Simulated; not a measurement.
# S8Pd8, r2SCAN: a self-consistent calculation at fixed positions

Program: an electronic-structure code (development build), plane waves with its own PAW datasets. The cell is a slab in vacuum. It was generated, and needn't be a real material.

## Input

Lengths are in Å, energies in eV and positions fractional. Keys for the starting density, mixing and convergence are left out.

```yaml
crystal:
  lattice:
    - [10.975565, 0.0, 0.0]
    - [0.673459, -3.82389, 0.0]
    - [0.0, 0.0, 18.091276]
  atoms:
    - { symbol: S, position: [0.237287, 0.371121, 0.020988] }
    - { symbol: S, position: [0.792556, 0.620112, 0.105839] }
    - { symbol: S, position: [0.336915, 0.824522, 0.196664] }
    - { symbol: S, position: [0.889597, 0.02973, 0.283856] }
    - { symbol: S, position: [0.491946, 0.768553, 0.038353] }
    - { symbol: S, position: [0.049678, 0.977377, 0.11944] }
    - { symbol: S, position: [0.593829, 0.207454, 0.206117] }
    - { symbol: S, position: [0.154437, 0.416718, 0.295996] }
    - { symbol: Pd, position: [0.871828, 0.049657, 0.026324] }
    - { symbol: Pd, position: [0.420938, 0.284391, 0.115819] }
    - { symbol: Pd, position: [0.967623, 0.531868, 0.202637] }
    - { symbol: Pd, position: [0.51873, 0.742502, 0.293133] }
    - { symbol: Pd, position: [0.646807, 0.166853, 0.069103] }
    - { symbol: Pd, position: [0.194948, 0.397464, 0.161427] }
    - { symbol: Pd, position: [0.747815, 0.617573, 0.248206] }
    - { symbol: Pd, position: [0.29706, 0.845151, 0.339355] }
kpoints:
  mp_grid: { grid: [2, 5, 1], shift: [0.0, 0.5, 0.0] }
magnetization:
  spin_polarized: false
scf:
  occupations: { method: fermi_dirac }
  lower_state_search: "off"
hamiltonian:
  pseudopotentials: { kind: paw }
  xc: r2scan
basis:
  ecutwfc: 500
```

## Result

- Free energy: -63127.6581 eV per cell, -3945.4786 eV per atom (its zero depends on the PAW datasets)
- Energy extrapolated to zero smearing: -63127.4514 eV per cell
- Valence electrons: 192
- k-points at the start of the run: 6
- Spin: not polarised

Electrons near each atom are the smooth valence density's integral over a sphere (radii in Å: S 1.32, Pd 1.40). The spheres may overlap, only waves up to 11 Å⁻¹ are summed, and the values aren't ionic charges.

| Atom | Electrons |
|---|---|
| S 1 | 4.95 |
| S 2 | 5.23 |
| S 3 | 5.21 |
| S 4 | 5.15 |
| S 5 | 5.14 |
| S 6 | 5.14 |
| S 7 | 5.22 |
| S 8 | 5.13 |
| Pd 9 | 17.12 |
| Pd 10 | 17.36 |
| Pd 11 | 17.32 |
| Pd 12 | 17.15 |
| Pd 13 | 17.27 |
| Pd 14 | 17.35 |
| Pd 15 | 17.26 |
| Pd 16 | 17.07 |

Long-wave Fourier components of the smooth valence density, as its integral over the cell times exp(-iG·r), in electrons:

| h k l | d, Å | Re | Im |
|---|---|---|---|
| 0 0 1 | 18.091 | 68.5 | -136 |
| 1 0 0 | 10.809 | -11.7 | 3.07 |
| 1 0 1 | 9.279 | -1.57 | 25.2 |
| 1 0 -1 | 9.279 | 6.09 | 7.28 |
| 0 0 2 | 9.046 | -38.3 | -52.2 |
| 1 0 2 | 6.937 | 8.60 | 3.64 |
| 1 0 -2 | 6.937 | -9.73 | 14.3 |
| 0 0 3 | 6.030 | 9.96 | -2.78 |
| 2 0 0 | 5.405 | -8.78 | 13.8 |
| 1 0 3 | 5.266 | -24.2 | 22.7 |
| 1 0 -3 | 5.266 | -6.31 | -2.30 |
| 2 0 1 | 5.178 | 7.36 | 9.37 |
| 2 0 -1 | 5.178 | -3.54 | -0.72 |
| 2 0 2 | 4.640 | -5.13 | -1.10 |

This state isn't known to be the ground state.
